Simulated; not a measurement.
# In2Sb4S8Hg2, a composed functional: a self-consistent calculation at fixed positions

Program: an electronic-structure code (development build), plane waves with its own PAW datasets. The cell is a known structure type with other elements put in, then strained and with its atoms displaced. It was generated, and needn't be a real material.

## Input

Lengths are in Å, energies in eV and positions fractional. Keys for the starting density, mixing and convergence are left out.

```yaml
crystal:
  lattice:
    - [-0.023507, 3.968342, 0.023151]
    - [9.823545, -2.044821, 0.060703]
    - [-4.618509, 1.951107, -10.789236]
  atoms:
    - { symbol: In, position: [0.196008, 0.884686, 0.555607] }
    - { symbol: In, position: [0.851984, 0.111863, 0.444106] }
    - { symbol: Sb, position: [0.461965, 0.671665, 0.751159] }
    - { symbol: Sb, position: [0.565512, 0.328165, 0.239646] }
    - { symbol: Sb, position: [0.822546, 0.694484, 0.085302] }
    - { symbol: Sb, position: [0.197332, 0.304755, 0.901986] }
    - { symbol: S, position: [0.14875, 0.501556, 0.138569] }
    - { symbol: S, position: [0.782157, 0.476039, 0.853018] }
    - { symbol: S, position: [0.357426, 0.805442, 0.027167] }
    - { symbol: S, position: [0.599979, 0.156905, 0.949622] }
    - { symbol: S, position: [0.034286, 0.874739, 0.792951] }
    - { symbol: S, position: [0.997265, 0.156177, 0.24241] }
    - { symbol: Hg, position: [0.618562, 0.701835, 0.474779] }
    - { symbol: Hg, position: [0.439126, 0.335286, 0.534807] }
    - { symbol: S, position: [0.263594, 0.922022, 0.358697] }
    - { symbol: S, position: [0.682878, 0.075109, 0.646004] }
kpoints:
  mp_grid: { grid: [5, 2, 2], shift: [0.0, 0.0, 0.0] }
magnetization:
  spin_polarized: false
scf:
  occupations: { method: methfessel_paxton, width: 0.1457 }
  lower_state_search: "off"
hamiltonian:
  pseudopotentials: { kind: paw }
  xc:
    exchange: { pbe: { weight: 1.0, kappa: 0.807, mu: 0.2388 } }
    correlation: lyp
basis:
  ecutwfc: 420
```

## Result

- Free energy: -72125.4189 eV per cell, -4507.8387 eV per atom (its zero depends on the PAW datasets)
- Energy extrapolated to zero smearing: -72125.4176 eV per cell
- Valence electrons: 174
- k-points at the start of the run: 12
- Spin: not polarised

Electrons near each atom are the smooth valence density's integral over a sphere (radii in Å: In 1.40, Sb 1.40, S 1.32, Hg 1.40). The spheres may overlap, only waves up to 11 Å⁻¹ are summed, and the values aren't ionic charges.

| Atom | Electrons |
|---|---|
| In 1 | 11.67 |
| In 2 | 11.53 |
| Sb 3 | 12.80 |
| Sb 4 | 12.84 |
| Sb 5 | 12.99 |
| Sb 6 | 12.89 |
| S 7 | 5.21 |
| S 8 | 5.23 |
| S 9 | 5.35 |
| S 10 | 5.17 |
| S 11 | 5.13 |
| S 12 | 5.27 |
| Hg 13 | 18.67 |
| Hg 14 | 18.57 |
| S 15 | 5.34 |
| S 16 | 5.33 |

Long-wave Fourier components of the smooth valence density, as its integral over the cell times exp(-iG·r), in electrons:

| h k l | d, Å | Re | Im |
|---|---|---|---|
| 0 0 1 | 10.766 | -23.1 | 2.97 |
| 0 1 0 | 8.996 | -8.84 | 1.16 |
| 0 1 -1 | 8.859 | -6.89 | -1.07 |
| 0 1 1 | 5.849 | -24.8 | -1.57 |
| 0 1 -2 | 5.737 | -9.42 | 0.95 |
| 0 0 2 | 5.383 | 28.7 | 0.58 |
| 0 2 -1 | 4.905 | 2.11 | -5.76 |
| 0 2 0 | 4.498 | -41.3 | 5.32 |
| 0 2 -2 | 4.430 | -19.4 | 3.25 |
| 0 1 2 | 3.973 | 18.5 | 9.69 |
| 0 1 -3 | 3.914 | -34.3 | 2.43 |
| 1 -1 1 | 3.877 | -24.5 | 0.51 |
| 1 0 0 | 3.867 | -25.0 | 3.29 |
| 1 -1 0 | 3.777 | 27.8 | -3.64 |

This state isn't known to be the ground state.
